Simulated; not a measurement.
# Ir4B4Co2, PBE: a self-consistent calculation at fixed positions

Program: an electronic-structure code (development build), plane waves with its own PAW datasets. The cell is a known structure type with other elements put in, at an estimated volume. It was generated, and needn't be a real material.

## Input

Lengths are in Å, energies in eV and positions fractional. Keys for the starting density, mixing and convergence are left out.

```yaml
crystal:
  lattice:
    - [0.0, 4.246272, 2.725057]
    - [0.0, -4.246272, 2.725057]
    - [4.819444, 0.0, -2.725057]
  atoms:
    - { symbol: Ir, position: [0.74566, 0.49566, 0.99132] }
    - { symbol: Ir, position: [0.00434, 0.75434, 0.50868] }
    - { symbol: Ir, position: [0.25434, 0.50434, 0.00868] }
    - { symbol: Ir, position: [0.99566, 0.24566, 0.49132] }
    - { symbol: B, position: [0.697, 0.803, 0.25] }
    - { symbol: B, position: [0.053, 0.447, 0.25] }
    - { symbol: B, position: [0.303, 0.197, 0.75] }
    - { symbol: B, position: [0.947, 0.553, 0.75] }
    - { symbol: Co, position: [0.375, 0.125, 0.25] }
    - { symbol: Co, position: [0.625, 0.875, 0.75] }
kpoints:
  mp_grid: { grid: [4, 4, 4], shift: [0.0, 0.0, 0.0] }
magnetization:
  spin_polarized: false
scf:
  occupations: { method: fermi_dirac }
  lower_state_search: "off"
hamiltonian:
  pseudopotentials: { kind: paw }
  xc: pbe
basis:
  ecutwfc: 420
```

## Result

- Free energy: -58609.8189 eV per cell, -5860.9819 eV per atom (its zero depends on the PAW datasets)
- Energy extrapolated to zero smearing: -58609.6273 eV per cell
- Valence electrons: 114
- k-points at the start of the run: 18
- Spin: not polarised

Electrons near each atom are the smooth valence density's integral over a sphere (radii in Å: Ir 1.40, B 1.15, Co 1.39). The spheres may overlap, only waves up to 11 Å⁻¹ are summed, and the values aren't ionic charges.

| Atom | Electrons |
|---|---|
| Ir 1 | 17.25 |
| Ir 2 | 17.25 |
| Ir 3 | 17.25 |
| Ir 4 | 17.25 |
| B 5 | 4.19 |
| B 6 | 4.19 |
| B 7 | 4.19 |
| B 8 | 4.19 |
| Co 9 | 16.22 |
| Co 10 | 16.22 |

Long-wave Fourier components of the smooth valence density, as its integral over the cell times exp(-iG·r), in electrons:

| h k l | d, Å | Re | Im |
|---|---|---|---|
| 0 1 0 | 4.142 | -6.82 | 0.00 |
| 0 1 -1 | 4.142 | -6.82 | 0.00 |
| 1 0 0 | 4.142 | 6.82 | 0.00 |
| 1 0 -1 | 4.142 | -6.82 | 0.00 |
| 1 -1 1 | 3.186 | -19.7 | 0.00 |
| 1 -1 -1 | 3.186 | 19.7 | 0.00 |
| 0 1 1 | 2.632 | -33.7 | 0.00 |
| 0 1 -2 | 2.632 | -33.7 | 0.00 |
| 1 0 1 | 2.632 | -33.7 | 0.00 |
| 1 0 -2 | 2.632 | 33.7 | 0.00 |
| 1 -2 0 | 2.431 | 3.23 | 0.00 |
| 1 -2 1 | 2.431 | -3.23 | 0.00 |
| 2 -1 0 | 2.431 | -3.23 | 0.00 |
| 2 -1 -1 | 2.431 | -3.23 | 0.00 |

This state isn't known to be the ground state.
